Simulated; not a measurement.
# Ge2Au7, HSE06: a self-consistent calculation at fixed positions

Program: an electronic-structure code (development build), plane waves with its own PAW datasets. The system is an isolated atom, molecule or cluster in a periodic box.

## Input

Lengths are in Å, energies in eV and positions fractional. Keys for the starting density, mixing and convergence are left out.

```yaml
crystal:
  lattice:
    - [15.687934, 0.0, 0.0]
    - [0.0, 15.687934, 0.0]
    - [0.0, 0.0, 15.687934]
  atoms:
    - { symbol: Ge, position: [0.5, 0.5, 0.5] }
    - { symbol: Au, position: [0.395560553, 0.43970194, 0.415403174] }
    - { symbol: Au, position: [0.604439447, 0.43970194, 0.584596826] }
    - { symbol: Au, position: [0.500010445, 0.620614211, 0.415403174] }
    - { symbol: Au, position: [0.604460337, 0.43970194, 0.415403174] }
    - { symbol: Au, position: [0.499989555, 0.620614211, 0.584596826] }
    - { symbol: Au, position: [0.395539663, 0.43970194, 0.584596826] }
    - { symbol: Ge, position: [0.291100215, 0.5, 0.5] }
    - { symbol: Au, position: [0.29111066, 0.620614211, 0.415403174] }
kpoints:
  mp_grid: { grid: [1, 1, 1], shift: [0, 0, 0] }
magnetization:
  spin_polarized: true
scf:
  occupations: { method: cold, width: 0.0376 }
hamiltonian:
  pseudopotentials: { kind: paw }
  xc: hse06
basis:
  ecutwfc: 420
```

## Result

- Free energy: -100645.4208 eV per cell, -11182.8245 eV per atom (its zero depends on the PAW datasets)
- Valence electrons: 161
- k-points at the start of the run: 1
- Spin: collinear
- Total spin moment of the cell: about -1.0 μB

Electrons near each atom are the smooth valence density's integral over a sphere (radii in Å: Ge 1.40, Au 1.40). The spheres may overlap, only waves up to 11 Å⁻¹ are summed, and the values aren't ionic charges. The spin moments are the program's own, from other spheres that don't overlap.

| Atom | Electrons | Spin moment, μB |
|---|---|---|
| Ge 1 | 14.13 | -0.05 |
| Au 2 | 18.04 | -0.02 |
| Au 3 | 17.85 | -0.03 |
| Au 4 | 17.82 | -0.06 |
| Au 5 | 17.84 | -0.01 |
| Au 6 | 17.82 | -0.03 |
| Au 7 | 18.02 | -0.04 |
| Ge 8 | 13.26 | 0.00 |
| Au 9 | 17.81 | -0.01 |

Long-wave Fourier components of the smooth valence density, as its integral over the cell times exp(-iG·r), in electrons:

| h k l | d, Å | Re | Im |
|---|---|---|---|
| 0 0 1 | 15.688 | -140 | -9.47 |
| 0 1 0 | 15.688 | -137 | 10.9 |
| 1 0 0 | 15.688 | -118 | -31.4 |
| 0 1 1 | 11.093 | 126 | -2.51 |
| 0 1 -1 | 11.093 | 113 | -16.0 |
| 1 0 1 | 11.093 | 93.3 | 30.8 |
| 1 0 -1 | 11.093 | 111 | 26.0 |
| 1 1 0 | 11.093 | 113 | 19.1 |
| 1 -1 0 | 11.093 | 88.6 | 32.9 |
| 1 1 1 | 9.057 | -92.9 | -25.6 |
| 1 1 -1 | 9.057 | -102 | -10.2 |
| 1 -1 1 | 9.057 | -69.1 | -25.3 |
| 1 -1 -1 | 9.057 | -85.4 | -33.9 |
| 0 0 2 | 7.844 | 86.2 | 15.4 |

This state isn't known to be the ground state.
